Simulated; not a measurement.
# Co, PBE: a self-consistent calculation at fixed positions

Program: an electronic-structure code (development build), plane waves with its own PAW datasets. The system is an isolated atom, molecule or cluster in a periodic box.

## Input

Lengths are in Å, energies in eV and positions fractional. Keys for the starting density, mixing and convergence are left out.

```yaml
crystal:
  lattice:
    - [7.775263, 0.0, 0.0]
    - [0.0, 7.775263, 0.0]
    - [0.0, 0.0, 7.775263]
  atoms:
    - { symbol: Co, position: [0.5, 0.5, 0.5], spin: 3.0 }
kpoints:
  mp_grid: { grid: [1, 1, 1], shift: [0.0, 0.0, 0.0] }
magnetization:
  spin_polarized: true
scf:
  occupations: { method: fermi_dirac }
hamiltonian:
  pseudopotentials: { kind: paw }
  xc: pbe
basis:
  ecutwfc: 420
```

## Result

- Free energy: -5121.2587 eV per cell, -5121.2587 eV per atom (its zero depends on the PAW datasets)
- Energy extrapolated to zero smearing: -5121.1764 eV per cell
- Valence electrons: 17
- k-points at the start of the run: 1 (the crystal's symmetry wasn't imposed)
- Spin: collinear
- Total spin moment of the cell: about 3.0 μB

Electrons near each atom are the smooth valence density's integral over a sphere (radii in Å: Co 1.39). The spheres may overlap, only waves up to 11 Å⁻¹ are summed, and the values aren't ionic charges. The spin moments are the program's own, from other spheres that don't overlap.

| Atom | Electrons | Spin moment, μB |
|---|---|---|
| Co 1 | 15.72 | 2.99 |

Long-wave Fourier components of the smooth valence density, as its integral over the cell times exp(-iG·r), in electrons:

| h k l | d, Å | Re | Im |
|---|---|---|---|
| 0 0 1 | 7.775 | -16.0 | 0.00 |
| 0 1 0 | 7.775 | -16.0 | 0.00 |
| 1 0 0 | 7.775 | -16.0 | 0.00 |
| 0 1 1 | 5.498 | 15.2 | 0.00 |
| 0 1 -1 | 5.498 | 15.2 | 0.00 |
| 1 0 1 | 5.498 | 15.2 | 0.00 |
| 1 0 -1 | 5.498 | 15.2 | 0.00 |
| 1 1 0 | 5.498 | 15.2 | 0.00 |
| 1 -1 0 | 5.498 | 15.2 | 0.00 |
| 1 1 1 | 4.489 | -14.5 | 0.00 |
| 1 1 -1 | 4.489 | -14.5 | 0.00 |
| 1 -1 1 | 4.489 | -14.5 | 0.00 |
| 1 -1 -1 | 4.489 | -14.5 | 0.00 |
| 0 0 2 | 3.888 | 13.9 | 0.00 |

This state isn't known to be the ground state.
